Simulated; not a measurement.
# GaNb4S8, PBE: a self-consistent calculation at fixed positions

Program: an electronic-structure code (development build), plane waves with its own PAW datasets. The cell is strained, with displaced atoms. It was generated, and needn't be a real material.

## Input

Lengths are in Å, energies in eV and positions fractional. Keys for the starting density, mixing and convergence are left out.

```yaml
crystal:
  lattice:
    - [-9.3e-05, 4.827332, 5.079329]
    - [4.983579, -0.053898, 5.133134]
    - [4.909513, 4.807072, 0.020167]
  atoms:
    - { symbol: Ga, position: [0.001398, 0.012763, 0.983004] }
    - { symbol: Nb, position: [0.604486, 0.607507, 0.617156] }
    - { symbol: Nb, position: [0.177673, 0.61306, 0.610548] }
    - { symbol: Nb, position: [0.587806, 0.623219, 0.189276] }
    - { symbol: Nb, position: [0.61667, 0.170938, 0.599585] }
    - { symbol: S, position: [0.390392, 0.376088, 0.342883] }
    - { symbol: S, position: [0.878815, 0.38368, 0.364627] }
    - { symbol: S, position: [0.366004, 0.351545, 0.902737] }
    - { symbol: S, position: [0.363943, 0.916127, 0.359709] }
    - { symbol: S, position: [0.858929, 0.86063, 0.880207] }
    - { symbol: S, position: [0.41705, 0.8586, 0.871699] }
    - { symbol: S, position: [0.87248, 0.849061, 0.414353] }
    - { symbol: S, position: [0.865642, 0.415241, 0.84511] }
kpoints:
  mp_grid: { grid: [3, 3, 3], shift: [0.5, 0.0, 0.5] }
magnetization:
  spin_polarized: false
scf:
  occupations: { method: fermi_dirac }
  lower_state_search: "off"
hamiltonian:
  pseudopotentials: { kind: paw }
  xc: pbe
basis:
  ecutwfc: 420
```

## Result

- Free energy: -29220.9979 eV per cell, -2247.7691 eV per atom (its zero depends on the PAW datasets)
- Energy extrapolated to zero smearing: -29220.8948 eV per cell
- Valence electrons: 113
- k-points at the start of the run: 14
- Spin: not polarised

Electrons near each atom are the smooth valence density's integral over a sphere (radii in Å: Ga 1.40, Nb 1.40, S 1.32). The spheres may overlap, only waves up to 11 Å⁻¹ are summed, and the values aren't ionic charges.

| Atom | Electrons |
|---|---|
| Ga 1 | 12.08 |
| Nb 2 | 11.56 |
| Nb 3 | 11.51 |
| Nb 4 | 11.77 |
| Nb 5 | 11.51 |
| S 6 | 5.57 |
| S 7 | 5.62 |
| S 8 | 5.50 |
| S 9 | 5.49 |
| S 10 | 5.49 |
| S 11 | 5.53 |
| S 12 | 5.49 |
| S 13 | 5.50 |

Long-wave Fourier components of the smooth valence density, as the integral over the cell of the density times exp(-iG·r), in electrons:

| h k l | d, Å | Re | Im |
|---|---|---|---|
| 0 1 0 | 5.796 | -8.52 | 11.6 |
| 1 0 0 | 5.715 | -10.5 | 10.8 |
| 1 1 1 | 5.711 | -9.51 | -10.3 |
| 0 0 1 | 5.682 | -8.85 | 11.0 |
| 1 1 0 | 5.096 | 16.0 | -1.08 |
| 0 1 1 | 4.946 | 16.2 | -0.36 |
| 1 0 1 | 4.844 | 13.8 | 1.12 |
| 1 2 1 | 3.575 | 11.1 | -1.32 |
| 1 0 -1 | 3.523 | 12.0 | -4.28 |
| 0 1 -1 | 3.522 | 11.8 | -1.44 |
| 2 1 1 | 3.499 | 11.6 | 1.85 |
| 1 -1 0 | 3.487 | 11.0 | 1.04 |
| 1 1 2 | 3.435 | 11.3 | 3.33 |
| 1 2 0 | 3.072 | 15.8 | 8.01 |

This state isn't known to be the ground state.
